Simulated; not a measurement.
# Cu2Nb2Se4Ca2O8Mg2, r2SCAN: a self-consistent calculation at fixed positions

Program: an electronic-structure code (development build), plane waves with its own PAW datasets. The cell is a stack of two films. It was generated, and needn't be a real material.

## Input

Lengths are in Å, energies in eV and positions fractional. Keys for the starting density, mixing and convergence are left out.

```yaml
crystal:
  lattice:
    - [6.520227, -0.006577, -0.001366]
    - [2.215743, 5.430399, 0.005494]
    - [-0.002134, 0.01118, 10.17454]
  atoms:
    - { symbol: Cu, position: [0.310447, 0.630044, 0.484236], spin: 1.0 }
    - { symbol: Cu, position: [0.530593, 0.52431, 0.108579], spin: 1.0 }
    - { symbol: Nb, position: [0.117773, 0.212854, 0.236444], spin: 1.0 }
    - { symbol: Nb, position: [0.714903, 0.955663, 0.361227], spin: -1.0 }
    - { symbol: Se, position: [0.828479, 0.096521, 0.187705] }
    - { symbol: Se, position: [0.208894, 0.417275, 0.034761] }
    - { symbol: Se, position: [0.006724, 0.537803, 0.42331] }
    - { symbol: Se, position: [0.431884, 0.821722, 0.288071] }
    - { symbol: Ca, position: [0.205514, 0.981409, 0.708931] }
    - { symbol: Ca, position: [0.913767, 0.764567, 0.935058] }
    - { symbol: O, position: [0.341367, 0.096755, 0.840241] }
    - { symbol: O, position: [0.759442, 0.630528, 0.813497] }
    - { symbol: O, position: [0.556618, 0.420744, 0.613966] }
    - { symbol: O, position: [0.051495, 0.835014, 0.587089] }
    - { symbol: O, position: [0.245113, 0.660076, 0.830926] }
    - { symbol: O, position: [0.103343, 0.33434, 0.612656] }
    - { symbol: O, position: [0.841534, 0.084941, 0.831163] }
    - { symbol: O, position: [0.520336, 0.932836, 0.598215] }
    - { symbol: Mg, position: [0.544066, 0.381931, 0.826418] }
    - { symbol: Mg, position: [0.814016, 0.638231, 0.602463] }
kpoints:
  mp_grid: { grid: [3, 4, 2], shift: [0.5, 0.5, 0.0] }
magnetization:
  spin_polarized: true
scf:
  occupations: { method: fermi_dirac, width: 0.1247 }
hamiltonian:
  pseudopotentials: { kind: paw }
  xc: r2scan
basis:
  ecutwfc: 500
```

## Result

- Free energy: -56335.9705 eV per cell, -2816.7985 eV per atom (its zero depends on the PAW datasets)
- Energy extrapolated to zero smearing: -56335.7541 eV per cell
- Valence electrons: 216
- k-points at the start of the run: 12
- Spin: collinear

Electrons near each atom are the smooth valence density's integral over a sphere (radii in Å: Cu 1.40, Nb 1.40, Se 1.40, Ca 1.40, O 0.95, Mg 1.40). The spheres may overlap, only waves up to 11 Å⁻¹ are summed, and the values aren't ionic charges. The spin moments are the program's own, from other spheres that don't overlap.

| Atom | Electrons | Spin moment, μB |
|---|---|---|
| Cu 1 | 18.58 | 0.32 |
| Cu 2 | 18.24 | 0.01 |
| Nb 3 | 11.42 | -0.62 |
| Nb 4 | 11.48 | -0.73 |
| Se 5 | 15.63 | 0.03 |
| Se 6 | 15.12 | 0.11 |
| Se 7 | 15.35 | 0.09 |
| Se 8 | 15.36 | 0.03 |
| Ca 9 | 9.39 | 0.03 |
| Ca 10 | 9.19 | -0.01 |
| O 11 | 5.44 | 0.91 |
| O 12 | 5.54 | 0.59 |
| O 13 | 5.41 | 0.76 |
| O 14 | 5.59 | 0.43 |
| O 15 | 5.53 | 0.66 |
| O 16 | 5.48 | 0.70 |
| O 17 | 5.50 | 0.68 |
| O 18 | 5.44 | 0.66 |
| Mg 19 | 9.14 | -0.01 |
| Mg 20 | 9.61 | -0.01 |

Long-wave Fourier components of the smooth valence density, as its integral over the cell times exp(-iG·r), in electrons:

| h k l | d, Å | Re | Im |
|---|---|---|---|
| 0 0 1 | 10.175 | -11.8 | -12.3 |
| 1 0 0 | 6.040 | -2.47 | -13.4 |
| 0 1 0 | 5.433 | -25.1 | 21.1 |
| 1 0 -1 | 5.196 | -11.9 | 2.92 |
| 1 0 1 | 5.191 | -4.50 | 10.2 |
| 1 1 0 | 5.108 | 9.78 | 8.29 |
| 0 0 2 | 5.087 | -3.25 | -5.28 |
| 0 1 1 | 4.797 | -7.04 | -33.2 |
| 0 1 -1 | 4.788 | 1.05 | -23.7 |
| 1 1 1 | 4.567 | 6.67 | 2.83 |
| 1 1 -1 | 4.563 | 18.9 | 9.45 |
| 1 0 -2 | 3.893 | 8.26 | -24.0 |
| 1 0 2 | 3.889 | 8.74 | -11.0 |
| 0 1 2 | 3.717 | -62.8 | 29.2 |

This state isn't known to be the ground state.
